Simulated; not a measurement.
# Au2Br6Cs2, PBE: a self-consistent calculation at fixed positions

Program: an electronic-structure code (development build), plane waves with its own PAW datasets. The cell is a known structure type with other elements put in, then strained and with its atoms displaced. It was generated, and needn't be a real material.

## Input

Lengths are in Å, energies in eV and positions fractional. Keys for the starting density, mixing and convergence are left out.

```yaml
crystal:
  lattice:
    - [0.05309, 7.495863, -0.235236]
    - [7.296233, 0.05309, -0.027866]
    - [3.694999, 3.946161, -5.727431]
  atoms:
    - { symbol: Au, position: [0.999659, 0.980158, 0.005488] }
    - { symbol: Au, position: [0.512173, 0.519672, 0.964491] }
    - { symbol: Br, position: [0.262732, 0.253587, 0.951072] }
    - { symbol: Br, position: [0.251586, 0.773495, 0.006626] }
    - { symbol: Br, position: [0.760411, 0.776185, 0.019636] }
    - { symbol: Br, position: [0.786358, 0.23186, 0.017889] }
    - { symbol: Br, position: [0.705448, 0.70939, 0.567622] }
    - { symbol: Br, position: [0.267377, 0.283633, 0.427005] }
    - { symbol: Cs, position: [0.741227, 0.272761, 0.49398] }
    - { symbol: Cs, position: [0.273328, 0.742448, 0.512807] }
kpoints:
  mp_grid: { grid: [3, 3, 3], shift: [0.0, 0.0, 0.0] }
magnetization:
  spin_polarized: false
scf:
  occupations: { method: fermi_dirac, width: 0.049 }
  lower_state_search: "off"
hamiltonian:
  pseudopotentials: { kind: paw }
  xc: pbe
basis:
  ecutwfc: 420
```

## Result

- Free energy: -54346.5563 eV per cell, -5434.6556 eV per atom (its zero depends on the PAW datasets)
- Energy extrapolated to zero smearing: -54346.5563 eV per cell
- Valence electrons: 98
- k-points at the start of the run: 14
- Spin: not polarised

Electrons near each atom are the smooth valence density's integral over a sphere (radii in Å: Au 1.40, Br 1.40, Cs 1.40). The spheres may overlap, only waves up to 11 Å⁻¹ are summed, and the values aren't ionic charges.

| Atom | Electrons |
|---|---|
| Au 1 | 18.11 |
| Au 2 | 17.99 |
| Br 3 | 6.12 |
| Br 4 | 6.21 |
| Br 5 | 6.29 |
| Br 6 | 6.15 |
| Br 7 | 6.36 |
| Br 8 | 6.09 |
| Cs 9 | 6.70 |
| Cs 10 | 6.69 |

Long-wave Fourier components of the smooth valence density, as its integral over the cell times exp(-iG·r), in electrons:

| h k l | d, Å | Re | Im |
|---|---|---|---|
| 1 0 1 | 6.405 | 3.49 | -3.68 |
| 0 1 1 | 6.128 | 2.38 | -0.39 |
| 0 1 0 | 6.090 | -1.66 | 3.94 |
| 1 0 0 | 6.048 | -2.36 | 1.00 |
| 0 0 1 | 5.588 | 31.1 | 3.27 |
| 1 1 1 | 5.261 | 30.5 | 3.06 |
| 1 -1 0 | 5.188 | 30.6 | 0.70 |
| 1 1 2 | 3.926 | 29.7 | -0.54 |
| 1 -1 1 | 3.876 | 28.8 | 3.12 |
| 2 0 1 | 3.742 | 28.2 | 3.88 |
| 1 1 0 | 3.741 | 28.2 | -2.31 |
| 1 -1 -1 | 3.732 | 27.9 | -4.10 |
| 0 2 1 | 3.648 | 27.8 | 3.56 |
| 1 0 2 | 3.420 | 7.74 | -4.90 |

This state isn't known to be the ground state.
